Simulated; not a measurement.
# ZnCa2N2, Hartree-Fock: a self-consistent calculation at fixed positions

Program: an electronic-structure code (development build), plane waves with its own PAW datasets. The cell is strained, with displaced atoms. It was generated, and needn't be a real material.

## Input

Lengths are in Å, energies in eV and positions fractional. Keys for the starting density, mixing and convergence are left out.

```yaml
crystal:
  lattice:
    - [-0.00232, 3.553462, -0.006362]
    - [3.564837, -0.00232, -0.009543]
    - [1.798114, 1.786807, -6.320732]
  atoms:
    - { symbol: Zn, position: [0.061564, 0.067065, 0.982948] }
    - { symbol: Ca, position: [0.359594, 0.335521, 0.315052] }
    - { symbol: Ca, position: [0.660753, 0.686352, 0.654135] }
    - { symbol: "N", position: [0.099848, 0.166359, 0.690957] }
    - { symbol: "N", position: [0.853908, 0.868836, 0.283349] }
kpoints:
  mp_grid: { grid: [3, 3, 2], shift: [0, 0, 0] }
magnetization:
  spin_polarized: false
scf:
  occupations: { method: fermi_dirac }
hamiltonian:
  pseudopotentials: { kind: paw }
  xc: hf
basis:
  ecutwfc: 420
```

## Result

The hybrid ran on the mesh above. Its free energy and density were then corrected to a 5×5×3 mesh, by adding the change that a PBE run showed between the two meshes.

- Free energy: -7635.3835 eV per cell, -1527.0767 eV per atom (its zero depends on the PAW datasets)
- Valence electrons: 42
- k-points at the start of the run: 10
- Spin: not polarised

Electrons near each atom are the smooth valence density's integral over a sphere (radii in Å: Zn 1.40, Ca 1.40, N 1.02). The spheres may overlap, only waves up to 11 Å⁻¹ are summed, and the values aren't ionic charges.

| Atom | Electrons |
|---|---|
| Zn 1 | 11.75 |
| Ca 2 | 8.52 |
| Ca 3 | 8.54 |
| N 4 | 4.91 |
| N 5 | 4.91 |

Long-wave Fourier components of the smooth valence density, as the integral over the cell of the density times exp(-iG·r), in electrons:

| h k l | d, Å | Re | Im |
|---|---|---|---|
| 0 0 1 | 6.313 | -0.26 | 0.13 |
| 0 1 1 | 3.436 | 6.55 | -3.13 |
| 0 1 0 | 3.426 | 7.48 | -3.83 |
| 1 0 1 | 3.424 | 7.10 | -1.80 |
| 1 0 0 | 3.417 | 6.92 | -2.09 |
| 0 0 2 | 3.156 | -4.30 | -0.44 |
| 0 1 2 | 2.727 | 12.0 | -0.67 |
| 1 0 2 | 2.720 | 12.0 | -1.95 |
| 0 1 -1 | 2.713 | 11.1 | -4.58 |
| 1 0 -1 | 2.710 | 11.5 | -5.78 |
| 1 -1 0 | 2.518 | 22.7 | 1.81 |
| 1 1 1 | 2.515 | 21.1 | -4.63 |
| 1 1 2 | 2.341 | -0.76 | -4.82 |
| 1 -1 -1 | 2.340 | 3.55 | -0.39 |

This state isn't known to be the ground state.
